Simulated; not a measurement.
# HgO2Ba2, a composed functional: a self-consistent calculation at fixed positions

Program: an electronic-structure code (development build), plane waves with its own PAW datasets. The cell is a known structure type with other elements put in, then strained and with its atoms displaced. It was generated, and needn't be a real material.

## Input

Lengths are in Å, energies in eV and positions fractional. Keys for the starting density, mixing and convergence are left out.

```yaml
crystal:
  lattice:
    - [0.036948, 3.93411, -0.001034]
    - [3.824793, 0.036948, -0.072224]
    - [2.055103, 1.987308, -6.747982]
  atoms:
    - { symbol: Hg, position: [0.985007, 0.96428, 0.015968] }
    - { symbol: O, position: [0.153064, 0.124161, 0.703276] }
    - { symbol: O, position: [0.899753, 0.86972, 0.278188] }
    - { symbol: Ba, position: [0.270439, 0.325651, 0.343843] }
    - { symbol: Ba, position: [0.663539, 0.684166, 0.659513] }
kpoints:
  mp_grid: { grid: [5, 5, 3], shift: [0.5, 0.0, 0.0] }
magnetization:
  spin_polarized: false
scf:
  occupations: { method: fermi_dirac }
  lower_state_search: "off"
hamiltonian:
  pseudopotentials: { kind: paw }
  xc: { exchange: r2scan, correlation: pbe }
basis:
  ecutwfc: 500
```

## Result

- Free energy: -26891.9336 eV per cell, -5378.3867 eV per atom (its zero depends on the PAW datasets)
- Energy extrapolated to zero smearing: -26891.8985 eV per cell
- Valence electrons: 52
- k-points at the start of the run: 38
- Spin: not polarised

Electrons near each atom are the smooth valence density's integral over a sphere (radii in Å: Hg 1.40, O 0.95, Ba 1.40). The spheres may overlap, only waves up to 11 Å⁻¹ are summed, and the values aren't ionic charges.

| Atom | Electrons |
|---|---|
| Hg 1 | 19.15 |
| O 2 | 5.70 |
| O 3 | 5.89 |
| Ba 4 | 7.56 |
| Ba 5 | 7.50 |

Long-wave Fourier components of the smooth valence density, as its integral over the cell times exp(-iG·r), in electrons:

| h k l | d, Å | Re | Im |
|---|---|---|---|
| 0 0 1 | 6.708 | 6.77 | -1.84 |
| 1 0 0 | 3.775 | 18.4 | -0.46 |
| 1 0 1 | 3.775 | 14.1 | -1.77 |
| 0 1 1 | 3.713 | 14.7 | 2.47 |
| 0 1 0 | 3.640 | 16.9 | 3.40 |
| 0 0 2 | 3.354 | 1.61 | -3.66 |
| 0 1 2 | 2.961 | 10.5 | -1.17 |
| 1 0 -1 | 2.954 | 10.7 | 5.50 |
| 1 0 2 | 2.954 | 10.1 | 0.42 |
| 0 1 -1 | 2.853 | 9.79 | 3.97 |
| 1 1 1 | 2.768 | 25.2 | 2.68 |
| 1 -1 0 | 2.716 | 24.9 | -1.76 |
| 1 1 2 | 2.583 | 5.36 | 1.08 |
| 1 -1 -1 | 2.541 | 5.84 | -0.59 |

This state isn't known to be the ground state.
